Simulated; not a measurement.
# Cu2Ga2S4, r2SCAN +U: a self-consistent calculation at fixed positions

Program: an electronic-structure code (development build), plane waves with its own PAW datasets. The cell matches entry 9009886 of the Crystallography Open Database, at 0.990 times its volume per atom.

## Input

Lengths are in Å, energies in eV and positions fractional. Keys for the starting density, mixing and convergence are left out.

```yaml
crystal:
  lattice:
    - [-2.66439933, 2.66439933, 5.21892221]
    - [2.66439933, -2.66439933, 5.21892221]
    - [2.66439933, 2.66439933, -5.21892221]
  atoms:
    - { symbol: Cu, position: [0.0, 0.0, 0.0] }
    - { symbol: Cu, position: [0.75, 0.25, 0.5] }
    - { symbol: Ga, position: [0.5, 0.5, 0.0] }
    - { symbol: Ga, position: [0.25, 0.75, 0.5] }
    - { symbol: S, position: [0.375, 0.37885, 0.50385] }
    - { symbol: S, position: [0.62115, 0.125, 0.99615] }
    - { symbol: S, position: [0.875, 0.87115, 0.49615] }
    - { symbol: S, position: [0.12885, 0.625, 0.00385] }
kpoints:
  mp_grid: { grid: [4, 4, 5], shift: [0.0, 0.0, 0.0] }
magnetization:
  spin_polarized: false
scf:
  occupations: { method: tetrahedron }
hamiltonian:
  pseudopotentials: { kind: paw }
  xc: r2scan
  hubbard:
    projectors: all-electron-ortho-atomic
    sites: [{ species: Cu, l: d, u_eff: 4.01 }]
basis:
  ecutwfc: 500
```

## Result

- Free energy: -24471.3479 eV per cell, -3058.9185 eV per atom (its zero depends on the PAW datasets)
- Valence electrons: 88
- k-points at the start of the run: 27
- Spin: not polarised

Electrons near each atom are the smooth valence density's integral over a sphere (radii in Å: Cu 1.40, Ga 1.40, S 1.32). The spheres may overlap, only waves up to 11 Å⁻¹ are summed, and the values aren't ionic charges.

| Atom | Electrons |
|---|---|
| Cu 1 | 18.88 |
| Cu 2 | 18.88 |
| Ga 3 | 12.42 |
| Ga 4 | 12.42 |
| S 5 | 5.50 |
| S 6 | 5.50 |
| S 7 | 5.50 |
| S 8 | 5.50 |

Eigenvalues of the Hubbard occupation matrices (for one spin):

- Cu 1 3d: 0.98 0.98 0.98 0.99 0.99
- Cu 2 3d: 0.98 0.98 0.98 0.99 0.99

Long-wave Fourier components of the smooth valence density, as its integral over the cell times exp(-iG·r), in electrons:

| h k l | d, Å | Re | Im |
|---|---|---|---|
| 0 1 0 | 4.746 | 5.91 | -5.91 |
| 0 1 -1 | 4.746 | 5.91 | 5.92 |
| 1 0 0 | 4.746 | 5.91 | 5.91 |
| 1 0 -1 | 4.746 | 5.92 | -5.91 |
| 0 2 -1 | 3.055 | 47.7 | -10.9 |
| 1 1 0 | 3.055 | 47.7 | 10.9 |
| 1 1 -2 | 3.055 | 47.7 | 10.9 |
| 2 0 -1 | 3.055 | 47.7 | -10.9 |
| 1 2 -2 | 2.913 | 5.71 | -5.71 |
| 1 2 -1 | 2.913 | 5.71 | 5.71 |
| 2 1 -2 | 2.913 | 5.71 | 5.71 |
| 2 1 -1 | 2.913 | 5.71 | -5.71 |
| 1 -1 1 | 2.664 | 36.2 | 0.00 |
| 1 -1 -1 | 2.664 | 36.2 | 0.00 |

This state isn't known to be the ground state.
